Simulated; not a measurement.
# NiPt, PBE: a self-consistent calculation at fixed positions

Program: an electronic-structure code (development build), plane waves with its own PAW datasets. The cell is a known structure type with other elements put in, then strained and with its atoms displaced. It was generated, and needn't be a real material.

## Input

Lengths are in Å, energies in eV and positions fractional. Keys for the starting density, mixing and convergence are left out.

```yaml
crystal:
  lattice:
    - [2.595774, 0.057421, 0.016443]
    - [0.057421, 2.700082, -0.02338]
    - [0.022459, -0.031934, 3.654897]
  atoms:
    - { symbol: Ni, position: [0.017171, 0.927754, 0.05101] }
    - { symbol: Pt, position: [0.602042, 0.47888, 0.476413] }
kpoints:
  mp_grid: { grid: [7, 7, 5], shift: [0.5, 0.0, 0.0] }
magnetization:
  spin_polarized: false
scf:
  occupations: { method: fermi_dirac }
  lower_state_search: "off"
hamiltonian:
  pseudopotentials: { kind: paw }
  xc: pbe
basis:
  ecutwfc: 420
```

## Result

- Free energy: -18362.2120 eV per cell, -9181.1060 eV per atom (its zero depends on the PAW datasets)
- Energy extrapolated to zero smearing: -18362.1491 eV per cell
- Valence electrons: 36
- k-points at the start of the run: 123
- Spin: not polarised

Electrons near each atom are the smooth valence density's integral over a sphere (radii in Å: Ni 1.38, Pt 1.40). The spheres may overlap, only waves up to 11 Å⁻¹ are summed, and the values aren't ionic charges.

| Atom | Electrons |
|---|---|
| Ni 1 | 18.15 |
| Pt 2 | 17.34 |

Long-wave Fourier components of the smooth valence density, as its integral over the cell times exp(-iG·r), in electrons:

| h k l | d, Å | Re | Im |
|---|---|---|---|
| 0 0 1 | 3.654 | 1.51 | -6.54 |
| 0 1 0 | 2.698 | 1.92 | 4.36 |
| 1 0 0 | 2.594 | 5.07 | 4.22 |
| 0 1 -1 | 2.189 | 15.4 | 7.74 |
| 0 1 1 | 2.152 | 17.9 | 3.46 |
| 1 0 1 | 2.128 | 16.2 | -7.88 |
| 1 0 -1 | 2.102 | 15.5 | -2.60 |
| 1 1 0 | 1.912 | 14.6 | 0.56 |
| 1 -1 0 | 1.830 | 12.0 | -8.92 |
| 0 0 2 | 1.827 | 12.8 | -4.23 |
| 1 1 -1 | 1.696 | 3.44 | 8.36 |
| 1 1 1 | 1.692 | 4.70 | 1.82 |
| 1 -1 1 | 1.651 | 2.07 | -4.23 |
| 1 -1 -1 | 1.623 | 5.84 | 1.23 |

This state isn't known to be the ground state.
